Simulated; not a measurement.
# Ta4Mn8, r2SCAN: a self-consistent calculation at fixed positions

Program: an electronic-structure code (development build), plane waves with its own PAW datasets. The cell is disordered. It was generated, and needn't be a real material.

## Input

Lengths are in Å, energies in eV and positions fractional. Keys for the starting density, mixing and convergence are left out.

```yaml
crystal:
  lattice:
    - [5.977454, -0.00161, 0.340055]
    - [0.908136, 4.956166, -0.357009]
    - [-0.075276, 0.991745, 5.572042]
  atoms:
    - { symbol: Ta, position: [0.225522, 0.505524, 0.522034] }
    - { symbol: Ta, position: [0.236476, 0.062983, 0.154591] }
    - { symbol: Ta, position: [0.796277, 0.153613, 0.203146] }
    - { symbol: Ta, position: [0.705809, 0.787492, 0.926873] }
    - { symbol: Mn, position: [0.050536, 0.964544, 0.805673] }
    - { symbol: Mn, position: [0.636229, 0.491658, 0.634154] }
    - { symbol: Mn, position: [0.442041, 0.179223, 0.798025] }
    - { symbol: Mn, position: [0.334887, 0.608104, 0.913859] }
    - { symbol: Mn, position: [0.500032, 0.954943, 0.467617] }
    - { symbol: Mn, position: [0.023467, 0.52806, 0.149283] }
    - { symbol: Mn, position: [0.533071, 0.569397, 0.253996] }
    - { symbol: Mn, position: [0.86897, 0.794587, 0.522923] }
kpoints:
  mp_grid: { grid: [3, 4, 3], shift: [0.5, 0.5, 0.5] }
magnetization:
  spin_polarized: false
scf:
  occupations: { method: fermi_dirac }
  lower_state_search: "off"
hamiltonian:
  pseudopotentials: { kind: paw }
  xc: r2scan
basis:
  ecutwfc: 500
```

## Result

- Free energy: -70996.5922 eV per cell, -5916.3827 eV per atom (its zero depends on the PAW datasets)
- Energy extrapolated to zero smearing: -70996.3366 eV per cell
- Valence electrons: 172
- k-points at the start of the run: 18
- Spin: not polarised

Electrons near each atom are the smooth valence density's integral over a sphere (radii in Å: Ta 1.40, Mn 1.40). The spheres may overlap, only waves up to 11 Å⁻¹ are summed, and the values aren't ionic charges.

| Atom | Electrons |
|---|---|
| Ta 1 | 11.60 |
| Ta 2 | 11.62 |
| Ta 3 | 11.57 |
| Ta 4 | 11.92 |
| Mn 5 | 14.98 |
| Mn 6 | 15.32 |
| Mn 7 | 15.52 |
| Mn 8 | 15.40 |
| Mn 9 | 15.27 |
| Mn 10 | 15.15 |
| Mn 11 | 15.50 |
| Mn 12 | 15.47 |

Long-wave Fourier components of the smooth valence density, as its integral over the cell times exp(-iG·r), in electrons:

| h k l | d, Å | Re | Im |
|---|---|---|---|
| 1 0 0 | 5.893 | -17.0 | -0.43 |
| 0 0 1 | 5.630 | 0.41 | 4.61 |
| 0 1 0 | 4.951 | -6.08 | 20.5 |
| 1 1 0 | 4.159 | -0.89 | 9.15 |
| 1 0 1 | 4.124 | 13.8 | -21.3 |
| 1 0 -1 | 4.020 | 5.10 | -6.71 |
| 0 1 1 | 3.904 | -2.67 | 3.45 |
| 0 1 -1 | 3.556 | 2.29 | -14.9 |
| 1 1 1 | 3.512 | -3.25 | 1.61 |
| 1 -1 0 | 3.505 | 17.3 | -3.96 |
| 1 1 -1 | 3.200 | 22.1 | -10.6 |
| 1 -1 -1 | 3.047 | -18.9 | -11.7 |
| 2 0 0 | 2.946 | 15.2 | -0.13 |
| 1 -1 1 | 2.909 | 15.0 | 22.4 |

This state isn't known to be the ground state.
